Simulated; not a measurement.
# Ga4Te4, LDA: a self-consistent calculation at fixed positions

Program: an electronic-structure code (development build), plane waves with its own PAW datasets. The cell is a known structure type with other elements put in, at an estimated volume, with no exact symmetry. It was generated, and needn't be a real material.

## Input

Lengths are in Å, energies in eV and positions fractional. Keys for the starting density, mixing and convergence are left out.

```yaml
crystal:
  lattice:
    - [3.99302448, -0.13227743, 0.02152377]
    - [-2.11106797, 3.5630348, -0.01453702]
    - [0.09137529, -0.01850765, 17.37698277]
  atoms:
    - { symbol: Ga, position: [0.422129, 0.64765, 0.90535] }
    - { symbol: Ga, position: [0.697592, 0.357864, 0.394735] }
    - { symbol: Ga, position: [0.219455, 0.655824, 0.598156] }
    - { symbol: Ga, position: [0.674091, 0.332425, 0.109391] }
    - { symbol: Te, position: [0.362111, 0.66169, 0.18501] }
    - { symbol: Te, position: [0.678523, 0.26248, 0.677866] }
    - { symbol: Te, position: [0.381461, 0.6461, 0.322422] }
    - { symbol: Te, position: [0.616028, 0.309514, 0.815278] }
kpoints:
  mp_grid: { grid: [5, 5, 1], shift: [0.0, 0.0, 0.5] }
magnetization:
  spin_polarized: false
scf:
  occupations: { method: fermi_dirac, width: 0.017 }
  lower_state_search: "off"
hamiltonian:
  pseudopotentials: { kind: paw }
  xc: lda
basis:
  ecutwfc: 420
```

## Result

- Free energy: -42131.7944 eV per cell, -5266.4743 eV per atom (its zero depends on the PAW datasets)
- Energy extrapolated to zero smearing: -42131.7944 eV per cell
- Valence electrons: 116
- k-points at the start of the run: 13
- Spin: not polarised

Electrons near each atom are the smooth valence density's integral over a sphere (radii in Å: Ga 1.40, Te 1.40). The spheres may overlap, only waves up to 11 Å⁻¹ are summed, and the values aren't ionic charges.

| Atom | Electrons |
|---|---|
| Ga 1 | 11.83 |
| Ga 2 | 12.00 |
| Ga 3 | 12.07 |
| Ga 4 | 11.94 |
| Te 5 | 14.46 |
| Te 6 | 14.47 |
| Te 7 | 14.48 |
| Te 8 | 14.40 |

Long-wave Fourier components of the smooth valence density, as the integral over the cell of the density times exp(-iG·r), in electrons:

| h k l | d, Å | Re | Im |
|---|---|---|---|
| 0 0 1 | 17.376 | -1.33 | -1.39 |
| 0 0 2 | 8.688 | -24.3 | -0.25 |
| 0 0 3 | 5.792 | 0.85 | 1.57 |
| 0 0 4 | 4.344 | -42.6 | 1.66 |
| 1 -1 0 | 3.564 | -35.6 | 2.42 |
| 1 -1 1 | 3.499 | 25.0 | -2.70 |
| 0 1 0 | 3.491 | -39.0 | -3.25 |
| 1 -1 -1 | 3.485 | -4.43 | 8.27 |
| 0 0 5 | 3.475 | 3.08 | 6.54 |
| 0 1 -1 | 3.424 | -14.7 | -7.02 |
| 0 1 1 | 3.422 | 15.0 | 6.76 |
| 1 0 0 | 3.368 | -40.6 | 5.01 |
| 1 0 1 | 3.311 | -18.7 | 4.86 |
| 1 -1 2 | 3.310 | 2.60 | 13.6 |

This state isn't known to be the ground state.
